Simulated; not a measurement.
# In4Ho8, PBE: a self-consistent calculation at fixed positions

Program: an electronic-structure code (development build), plane waves with its own PAW datasets. The cell is strained, with displaced atoms. It was generated, and needn't be a real material.

## Input

Lengths are in Å, energies in eV and positions fractional. Keys for the starting density, mixing and convergence are left out.

```yaml
crystal:
  lattice:
    - [7.859692, 4.574261, -0.02952]
    - [-2.616187, 4.567834, 0.026837]
    - [-0.035239, 0.018408, 6.74955]
  atoms:
    - { symbol: In, position: [0.187236, 0.467764, 0.258829] }
    - { symbol: In, position: [0.68563, 0.031218, 0.209141] }
    - { symbol: In, position: [0.383794, 0.01263, 0.687039] }
    - { symbol: In, position: [0.746802, 0.531868, 0.732413] }
    - { symbol: Ho, position: [0.014472, 0.935732, 0.001816] }
    - { symbol: Ho, position: [0.458871, 0.494622, 0.953431] }
    - { symbol: Ho, position: [0.036625, 0.015858, 0.498597] }
    - { symbol: Ho, position: [0.497207, 0.53354, 0.486078] }
    - { symbol: Ho, position: [0.141241, 0.508484, 0.782998] }
    - { symbol: Ho, position: [0.672634, 0.013329, 0.739265] }
    - { symbol: Ho, position: [0.355407, 0.956652, 0.193795] }
    - { symbol: Ho, position: [0.83847, 0.509652, 0.323683] }
kpoints:
  mp_grid: { grid: [2, 4, 3], shift: [0.0, 0.5, 0.5] }
magnetization:
  spin_polarized: false
scf:
  occupations: { method: fermi_dirac }
  lower_state_search: "off"
hamiltonian:
  pseudopotentials: { kind: paw }
  xc: pbe
basis:
  ecutwfc: 420
```

## Result

- Free energy: -112928.7766 eV per cell, -9410.7314 eV per atom (its zero depends on the PAW datasets)
- Energy extrapolated to zero smearing: -112926.2019 eV per cell
- Valence electrons: 220
- k-points at the start of the run: 12
- Spin: not polarised

Electrons near each atom are the smooth valence density's integral over a sphere (radii in Å: In 1.40, Ho 1.40). The spheres may overlap, only waves up to 11 Å⁻¹ are summed, and the values aren't ionic charges.

| Atom | Electrons |
|---|---|
| In 1 | 11.64 |
| In 2 | 11.56 |
| In 3 | 11.69 |
| In 4 | 11.80 |
| Ho 5 | 19.00 |
| Ho 6 | 19.07 |
| Ho 7 | 18.98 |
| Ho 8 | 19.08 |
| Ho 9 | 19.02 |
| Ho 10 | 19.19 |
| Ho 11 | 19.05 |
| Ho 12 | 19.01 |

Long-wave Fourier components of the smooth valence density, as its integral over the cell times exp(-iG·r), in electrons:

| h k l | d, Å | Re | Im |
|---|---|---|---|
| 1 0 0 | 9.094 | -7.89 | -4.35 |
| 0 0 1 | 6.749 | -3.45 | 5.59 |
| 1 0 -1 | 5.436 | 3.45 | -5.65 |
| 1 0 1 | 5.403 | -6.74 | -19.5 |
| 0 1 0 | 5.264 | -1.59 | 10.7 |
| 1 1 0 | 4.569 | 14.5 | 3.33 |
| 2 0 0 | 4.547 | 15.7 | -5.47 |
| 1 -1 0 | 4.542 | 10.0 | 0.32 |
| 0 1 1 | 4.171 | 8.60 | 1.45 |
| 0 1 -1 | 4.130 | 6.48 | 8.87 |
| 1 1 1 | 3.793 | -20.5 | 24.2 |
| 1 -1 -1 | 3.789 | 11.0 | -1.64 |
| 2 0 -1 | 3.782 | -31.5 | -1.69 |
| 1 1 -1 | 3.774 | 25.3 | 24.5 |

This state isn't known to be the ground state.
